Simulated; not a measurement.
# S4Rh2Ni, PBE: a self-consistent calculation at fixed positions

Program: an electronic-structure code (development build), plane waves with its own PAW datasets. The cell is a known structure type with other elements put in, then strained and with its atoms displaced. It was generated, and needn't be a real material.

## Input

Lengths are in Å, energies in eV and positions fractional. Keys for the starting density, mixing and convergence are left out.

```yaml
crystal:
  lattice:
    - [0.028262, 3.435003, 0.047662]
    - [5.786522, -1.6698, -0.010542]
    - [2.798512, -0.049092, -5.183477]
  atoms:
    - { symbol: S, position: [0.144555, 0.240493, 0.526718] }
    - { symbol: S, position: [0.924538, 0.772777, 0.447036] }
    - { symbol: S, position: [0.648111, 0.251984, 0.037727] }
    - { symbol: S, position: [0.339866, 0.73421, 0.980338] }
    - { symbol: Rh, position: [0.724271, 0.478658, 0.283109] }
    - { symbol: Rh, position: [0.225961, 0.507104, 0.70371] }
    - { symbol: Ni, position: [0.041996, 0.996135, 0.01287] }
kpoints:
  mp_grid: { grid: [6, 4, 4], shift: [0.0, 0.5, 0.5] }
magnetization:
  spin_polarized: false
scf:
  occupations: { method: fermi_dirac }
  lower_state_search: "off"
hamiltonian:
  pseudopotentials: { kind: paw }
  xc: pbe
basis:
  ecutwfc: 420
```

## Result

- Free energy: -22255.4238 eV per cell, -3179.3463 eV per atom (its zero depends on the PAW datasets)
- Energy extrapolated to zero smearing: -22255.3526 eV per cell
- Valence electrons: 76
- k-points at the start of the run: 48
- Spin: not polarised

Electrons near each atom are the smooth valence density's integral over a sphere (radii in Å: S 1.32, Rh 1.40, Ni 1.38). The spheres may overlap, only waves up to 11 Å⁻¹ are summed, and the values aren't ionic charges.

| Atom | Electrons |
|---|---|
| S 1 | 5.71 |
| S 2 | 5.66 |
| S 3 | 5.49 |
| S 4 | 5.53 |
| Rh 5 | 16.83 |
| Rh 6 | 16.69 |
| Ni 7 | 18.06 |

Long-wave Fourier components of the smooth valence density, as its integral over the cell times exp(-iG·r), in electrons:

| h k l | d, Å | Re | Im |
|---|---|---|---|
| 0 0 1 | 5.188 | 9.18 | -2.81 |
| 0 1 0 | 5.109 | -11.8 | -0.92 |
| 0 1 1 | 5.016 | 19.8 | -0.43 |
| 1 0 0 | 3.282 | 14.6 | -4.83 |
| 1 -1 0 | 3.228 | 11.0 | -4.89 |
| 0 1 -1 | 2.999 | 19.5 | 1.76 |
| 1 -1 -1 | 2.986 | 28.2 | -0.83 |
| 1 0 1 | 2.946 | 27.7 | -0.13 |
| 0 1 2 | 2.943 | 28.5 | 0.49 |
| 0 2 1 | 2.899 | 12.1 | -0.79 |
| 1 0 -1 | 2.629 | -11.9 | -3.67 |
| 0 0 2 | 2.594 | 3.04 | -3.28 |
| 1 1 1 | 2.557 | 0.47 | -8.80 |
| 0 2 0 | 2.555 | 23.2 | 2.25 |

This state isn't known to be the ground state.
